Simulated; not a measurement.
# C4B4Nd2, a composed functional: a self-consistent calculation at fixed positions

Program: an electronic-structure code (development build), plane waves with its own PAW datasets. The cell is strained, with displaced atoms. It was generated, and needn't be a real material.

## Input

Lengths are in Å, energies in eV and positions fractional. Keys for the starting density, mixing and convergence are left out.

```yaml
crystal:
  lattice:
    - [5.262661, -0.00042, 0.014881]
    - [-0.00042, 5.261205, 0.010544]
    - [0.010413, 0.007378, 3.69094]
  atoms:
    - { symbol: C, position: [0.154306, 0.66186, 0.504289] }
    - { symbol: C, position: [0.337678, 0.158274, 0.50428] }
    - { symbol: C, position: [0.834827, 0.33996, 0.498058] }
    - { symbol: C, position: [0.664882, 0.839708, 0.498486] }
    - { symbol: B, position: [0.362185, 0.860098, 0.502284] }
    - { symbol: B, position: [0.141133, 0.35856, 0.499664] }
    - { symbol: B, position: [0.637462, 0.143128, 0.507724] }
    - { symbol: B, position: [0.855711, 0.643651, 0.493957] }
    - { symbol: Nd, position: [0.003607, 0.997832, 0.007935] }
    - { symbol: Nd, position: [0.503609, 0.507173, 0.002004] }
kpoints:
  mp_grid: { grid: [4, 4, 5], shift: [0.0, 0.0, 0.0] }
magnetization:
  spin_polarized: false
scf:
  occupations: { method: fermi_dirac }
  lower_state_search: standard
hamiltonian:
  pseudopotentials: { kind: paw }
  xc: { exchange: r2scan, correlation: pbesol }
basis:
  ecutwfc: 500
```

## Result

- Free energy: -16350.7263 eV per cell, -1635.0726 eV per atom (its zero depends on the PAW datasets)
- Energy extrapolated to zero smearing: -16350.4753 eV per cell
- Valence electrons: 56
- k-points at the start of the run: 42
- Spin: not polarised

Electrons near each atom are the smooth valence density's integral over a sphere (radii in Å: C 1.06, B 1.15, Nd 1.40). The spheres may overlap, only waves up to 11 Å⁻¹ are summed, and the values aren't ionic charges.

| Atom | Electrons |
|---|---|
| C 1 | 4.43 |
| C 2 | 4.48 |
| C 3 | 4.44 |
| C 4 | 4.49 |
| B 5 | 3.96 |
| B 6 | 3.93 |
| B 7 | 4.00 |
| B 8 | 4.09 |
| Nd 9 | 11.69 |
| Nd 10 | 11.69 |

Long-wave Fourier components of the smooth valence density, as its integral over the cell times exp(-iG·r), in electrons:

| h k l | d, Å | Re | Im |
|---|---|---|---|
| 1 0 0 | 5.263 | 0.02 | 0.18 |
| 0 1 0 | 5.261 | 0.10 | 0.66 |
| 1 -1 0 | 3.721 | 10.5 | -0.43 |
| 1 1 0 | 3.720 | 10.3 | -0.58 |
| 0 0 1 | 3.691 | -2.39 | -0.39 |
| 1 0 1 | 3.030 | 0.11 | -0.48 |
| 0 1 1 | 3.027 | 0.02 | 0.20 |
| 0 1 -1 | 3.016 | -0.14 | 0.51 |
| 1 0 -1 | 3.014 | -0.20 | 0.20 |
| 2 0 0 | 2.631 | 6.00 | -0.59 |
| 0 2 0 | 2.631 | 6.02 | -0.33 |
| 1 1 1 | 2.629 | 15.0 | -0.77 |
| 1 -1 1 | 2.622 | 14.9 | -0.28 |
| 1 -1 -1 | 2.619 | 14.8 | 0.58 |

This state isn't known to be the ground state.
